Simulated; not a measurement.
# Tm2O2Ir2, r2SCAN: a self-consistent calculation at fixed positions

Program: an electronic-structure code (development build), plane waves with its own PAW datasets. The cell is a known structure type with other elements put in, at an estimated volume. It was generated, and needn't be a real material.

## Input

Lengths are in Å, energies in eV and positions fractional. Keys for the starting density, mixing and convergence are left out.

```yaml
crystal:
  lattice:
    - [3.5924163, 0.0, 0.0]
    - [0.0, 3.5924163, 0.0]
    - [0.0, 0.0, 6.07203987]
  atoms:
    - { symbol: Tm, position: [0.0, 0.5, 0.18], spin: 2.0 }
    - { symbol: Tm, position: [0.5, 0.0, 0.82], spin: 2.0 }
    - { symbol: O, position: [0.0, 0.0, 0.0] }
    - { symbol: O, position: [0.5, 0.5, 0.0] }
    - { symbol: Ir, position: [0.0, 0.5, 0.64], spin: 1.0 }
    - { symbol: Ir, position: [0.5, 0.0, 0.36], spin: 1.0 }
kpoints:
  mp_grid: { grid: [5, 5, 3], shift: [0.5, 0.5, 0.5] }
magnetization:
  spin_polarized: true
scf:
  occupations: { method: gaussian, width: 0.0363 }
hamiltonian:
  pseudopotentials: { kind: paw }
  xc: r2scan
basis:
  ecutwfc: 500
```

## Result

- Free energy: -50880.7457 eV per cell, -8480.1243 eV per atom (its zero depends on the PAW datasets)
- Energy extrapolated to zero smearing: -50880.7442 eV per cell
- Valence electrons: 92
- k-points at the start of the run: 38 (the crystal's symmetry wasn't imposed)
- Spin: collinear
- Total spin moment of the cell: about 4.7 μB

Electrons near each atom are the smooth valence density's integral over a sphere (radii in Å: Tm 1.40, O 0.95, Ir 1.40). The spheres may overlap, only waves up to 11 Å⁻¹ are summed, and the values aren't ionic charges. The spin moments are the program's own, from other spheres that don't overlap.

| Atom | Electrons | Spin moment, μB |
|---|---|---|
| Tm 1 | 21.54 | 1.89 |
| Tm 2 | 21.54 | 1.89 |
| O 3 | 5.90 | 0.04 |
| O 4 | 5.90 | 0.04 |
| Ir 5 | 15.97 | 0.45 |
| Ir 6 | 15.97 | 0.45 |

Long-wave Fourier components of the smooth valence density, as its integral over the cell times exp(-iG·r), in electrons:

| h k l | d, Å | Re | Im |
|---|---|---|---|
| 0 0 1 | 6.072 | 9.70 | 0.00 |
| 0 1 1 | 3.092 | -0.01 | 13.0 |
| 0 1 -1 | 3.092 | 0.01 | -13.0 |
| 1 0 1 | 3.092 | 0.00 | -13.0 |
| 1 0 -1 | 3.092 | 0.00 | 13.0 |
| 0 0 2 | 3.036 | -14.7 | 0.00 |
| 1 1 0 | 2.540 | -36.7 | 0.00 |
| 1 -1 0 | 2.540 | -36.7 | 0.00 |
| 1 1 1 | 2.343 | 5.73 | 0.00 |
| 1 1 -1 | 2.343 | 5.73 | 0.00 |
| 1 -1 1 | 2.343 | 5.73 | 0.00 |
| 1 -1 -1 | 2.343 | 5.73 | 0.00 |
| 0 1 2 | 2.319 | -0.02 | 34.6 |
| 0 1 -2 | 2.319 | 0.02 | -34.6 |

This state isn't known to be the ground state. An open f shell has many self-consistent states, and a run often ends in a higher one.
